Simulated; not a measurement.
# Ag2Ge2Eu, PBE: a self-consistent calculation at fixed positions

Program: an electronic-structure code (development build), plane waves with its own PAW datasets. The cell is a known structure type with other elements put in, at an estimated volume. It was generated, and needn't be a real material.

## Input

Lengths are in Å, energies in eV and positions fractional. Keys for the starting density, mixing and convergence are left out.

```yaml
crystal:
  lattice:
    - [0.0, 4.346082, 0.0]
    - [4.346082, 0.0, 0.0]
    - [2.173041, 2.173041, -5.290136]
  atoms:
    - { symbol: Ag, position: [0.75, 0.25, 0.5] }
    - { symbol: Ag, position: [0.25, 0.75, 0.5] }
    - { symbol: Ge, position: [0.378, 0.378, 0.244] }
    - { symbol: Ge, position: [0.622, 0.622, 0.756] }
    - { symbol: Eu, position: [0.0, 0.0, 0.0] }
kpoints:
  mp_grid: { grid: [5, 5, 4], shift: [0.5, 0.5, 0.0] }
magnetization:
  spin_polarized: false
scf:
  occupations: { method: fermi_dirac }
  lower_state_search: "off"
hamiltonian:
  pseudopotentials: { kind: paw }
  xc: pbe
basis:
  ecutwfc: 420
```

## Result

- Free energy: -32532.6754 eV per cell, -6506.5351 eV per atom (its zero depends on the PAW datasets)
- Energy extrapolated to zero smearing: -32532.2302 eV per cell
- Valence electrons: 83
- k-points at the start of the run: 33
- Spin: not polarised

Electrons near each atom are the smooth valence density's integral over a sphere (radii in Å: Ag 1.40, Ge 1.40, Eu 1.40). The spheres may overlap, only waves up to 11 Å⁻¹ are summed, and the values aren't ionic charges.

| Atom | Electrons |
|---|---|
| Ag 1 | 18.29 |
| Ag 2 | 18.29 |
| Ge 3 | 13.11 |
| Ge 4 | 13.11 |
| Eu 5 | 14.69 |

Long-wave Fourier components of the smooth valence density, as its integral over the cell times exp(-iG·r), in electrons:

| h k l | d, Å | Re | Im |
|---|---|---|---|
| 0 0 1 | 5.290 | -18.3 | 0.00 |
| 0 1 0 | 4.020 | -4.16 | 0.00 |
| 0 1 1 | 4.020 | -4.16 | 0.00 |
| 1 0 0 | 4.020 | -4.16 | 0.00 |
| 1 0 1 | 4.020 | -4.16 | 0.00 |
| 1 1 1 | 3.073 | 3.68 | 0.00 |
| 1 -1 0 | 3.073 | 3.67 | 0.00 |
| 0 1 2 | 2.739 | 21.0 | 0.00 |
| 0 1 -1 | 2.739 | 21.0 | 0.00 |
| 1 0 2 | 2.739 | 21.0 | 0.00 |
| 1 0 -1 | 2.739 | 21.0 | 0.00 |
| 1 1 0 | 2.657 | 32.1 | 0.00 |
| 1 1 2 | 2.657 | 32.1 | 0.00 |
| 1 -1 1 | 2.657 | 32.1 | 0.00 |

This state isn't known to be the ground state.
